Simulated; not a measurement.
# Tl2Ti4O4, PBE +U: a self-consistent calculation at fixed positions

Program: an electronic-structure code (development build), plane waves with its own PAW datasets. The cell is a known structure type with other elements put in, at an estimated volume. It was generated, and needn't be a real material.

## Input

Lengths are in Å, energies in eV and positions fractional. Keys for the starting density, mixing and convergence are left out.

```yaml
crystal:
  lattice:
    - [0.0, 6.22868075, 0.0]
    - [5.68629575, 0.0, 0.0]
    - [2.84314737, 3.11434088, -4.61284656]
  atoms:
    - { symbol: Tl, position: [0.359, 0.109, 0.782] }
    - { symbol: Tl, position: [0.641, 0.891, 0.218] }
    - { symbol: Ti, position: [0.5, 0.5, 0.0], spin: 1.0 }
    - { symbol: Ti, position: [0.0, 0.5, 0.0], spin: -1.0 }
    - { symbol: O, position: [0.834, 0.298, 0.404] }
    - { symbol: O, position: [0.262, 0.298, 0.404] }
    - { symbol: O, position: [0.166, 0.702, 0.596] }
    - { symbol: O, position: [0.738, 0.702, 0.596] }
    - { symbol: Ti, position: [0.0, 0.0, 0.5], spin: 1.0 }
    - { symbol: Ti, position: [0.0, 0.5, 0.5], spin: -1.0 }
kpoints:
  mp_grid: { grid: [4, 4, 4], shift: [0.0, 0.0, 0.5] }
magnetization:
  spin_polarized: true
scf:
  occupations: { method: fermi_dirac }
hamiltonian:
  pseudopotentials: { kind: paw }
  xc: pbe
  hubbard:
    projectors: all-electron-ortho-atomic
    sites: [{ species: Ti, l: d, u_eff: 1.58 }]
total_charge: -2
basis:
  ecutwfc: 420
```

## Result

- Free energy: -35133.8584 eV per cell, -3513.3858 eV per atom (its zero depends on the PAW datasets)
- Energy extrapolated to zero smearing: -35133.7873 eV per cell
- Valence electrons: 100
- k-points at the start of the run: 32
- Spin: collinear
- Total spin moment of the cell: about 0.0 μB

Electrons near each atom are the smooth valence density's integral over a sphere (radii in Å: Tl 1.40, Ti 1.40, O 0.95). The spheres may overlap, only waves up to 11 Å⁻¹ are summed, and the values aren't ionic charges. The spin moments are the program's own, from other spheres that don't overlap.

| Atom | Electrons | Spin moment, μB |
|---|---|---|
| Tl 1 | 11.39 | 0.00 |
| Tl 2 | 11.39 | 0.00 |
| Ti 3 | 11.51 | 0.61 |
| Ti 4 | 11.51 | -0.61 |
| O 5 | 5.84 | 0.02 |
| O 6 | 5.84 | -0.02 |
| O 7 | 5.84 | 0.02 |
| O 8 | 5.84 | -0.02 |
| Ti 9 | 11.60 | 0.45 |
| Ti 10 | 11.60 | -0.45 |

Long-wave Fourier components of the smooth valence density, as its integral over the cell times exp(-iG·r), in electrons:

| h k l | d, Å | Re | Im |
|---|---|---|---|
| 1 0 1 | 5.162 | -11.4 | 0.00 |
| 1 0 0 | 5.162 | 11.4 | 0.00 |
| 0 1 0 | 4.841 | -10.2 | 0.00 |
| 0 1 1 | 4.841 | -10.2 | 0.00 |
| 0 0 1 | 4.613 | -13.3 | 0.00 |
| 2 0 1 | 3.114 | 1.59 | 0.00 |
| 1 -1 1 | 3.105 | 16.3 | 0.00 |
| 1 1 0 | 3.105 | -16.3 | 0.00 |
| 1 1 2 | 3.105 | 16.3 | 0.00 |
| 1 -1 -1 | 3.105 | -16.3 | 0.00 |
| 0 2 1 | 2.843 | 30.3 | 0.00 |
| 1 0 2 | 2.757 | 27.0 | 0.00 |
| 1 0 -1 | 2.757 | -27.0 | 0.00 |
| 0 1 -1 | 2.705 | -6.08 | 0.00 |

This state isn't known to be the ground state.
